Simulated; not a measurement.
# SmCu2Si2, r2SCAN: a self-consistent calculation at fixed positions

Program: an electronic-structure code (development build), plane waves with its own PAW datasets. The cell is a known structure type with other elements put in, at an estimated volume. It was generated, and needn't be a real material.

## Input

Lengths are in Å, energies in eV and positions fractional. Keys for the starting density, mixing and convergence are left out.

```yaml
crystal:
  lattice:
    - [4.20783224, 0.0, 0.0]
    - [-2.10391561, 3.64409023, 0.0]
    - [0.0, 0.0, 6.73233064]
  atoms:
    - { symbol: Sm, position: [0.0, 0.0, 0.0] }
    - { symbol: Cu, position: [0.3333, 0.6667, 0.6418] }
    - { symbol: Cu, position: [0.6667, 0.3333, 0.3582] }
    - { symbol: Si, position: [0.3333, 0.6667, 0.2643] }
    - { symbol: Si, position: [0.6667, 0.3333, 0.7357] }
kpoints:
  mp_grid: { grid: [5, 5, 3], shift: [0.0, 0.0, 0.0] }
magnetization:
  spin_polarized: false
scf:
  occupations: { method: fermi_dirac, width: 0.0699 }
  lower_state_search: standard
hamiltonian:
  pseudopotentials: { kind: paw }
  xc: r2scan
basis:
  ecutwfc: 500
```

## Result

- Free energy: -22794.1573 eV per cell, -4558.8315 eV per atom (its zero depends on the PAW datasets)
- Energy extrapolated to zero smearing: -22794.0970 eV per cell
- Valence electrons: 62
- k-points at the start of the run: 24
- Spin: not polarised

Electrons near each atom are the smooth valence density's integral over a sphere (radii in Å: Sm 1.40, Cu 1.40, Si 1.40). The spheres may overlap, only waves up to 11 Å⁻¹ are summed, and the values aren't ionic charges.

| Atom | Electrons |
|---|---|
| Sm 1 | 13.64 |
| Cu 2 | 18.48 |
| Cu 3 | 18.48 |
| Si 4 | 3.31 |
| Si 5 | 3.31 |

Long-wave Fourier components of the smooth valence density, as the integral over the cell of the density times exp(-iG·r), in electrons:

| h k l | d, Å | Re | Im |
|---|---|---|---|
| 0 0 1 | 6.732 | -9.31 | 0.00 |
| 0 1 0 | 3.644 | -7.19 | 0.00 |
| 1 0 0 | 3.644 | -7.19 | 0.00 |
| 1 -1 0 | 3.644 | -7.21 | 0.00 |
| 0 0 2 | 3.366 | 0.39 | 0.00 |
| 0 1 1 | 3.205 | 0.60 | 0.00 |
| 0 1 -1 | 3.205 | 36.6 | 0.00 |
| 1 0 1 | 3.205 | 36.6 | 0.00 |
| 1 0 -1 | 3.205 | 0.60 | 0.00 |
| 1 -1 1 | 3.205 | 0.60 | 0.00 |
| 1 -1 -1 | 3.205 | 36.6 | 0.00 |
| 0 1 2 | 2.473 | 32.4 | 0.00 |
| 0 1 -2 | 2.473 | -11.9 | 0.00 |
| 1 0 2 | 2.473 | -11.9 | 0.00 |

This state isn't known to be the ground state. Spin polarisation was switched off, and a magnetic state may lie much lower.
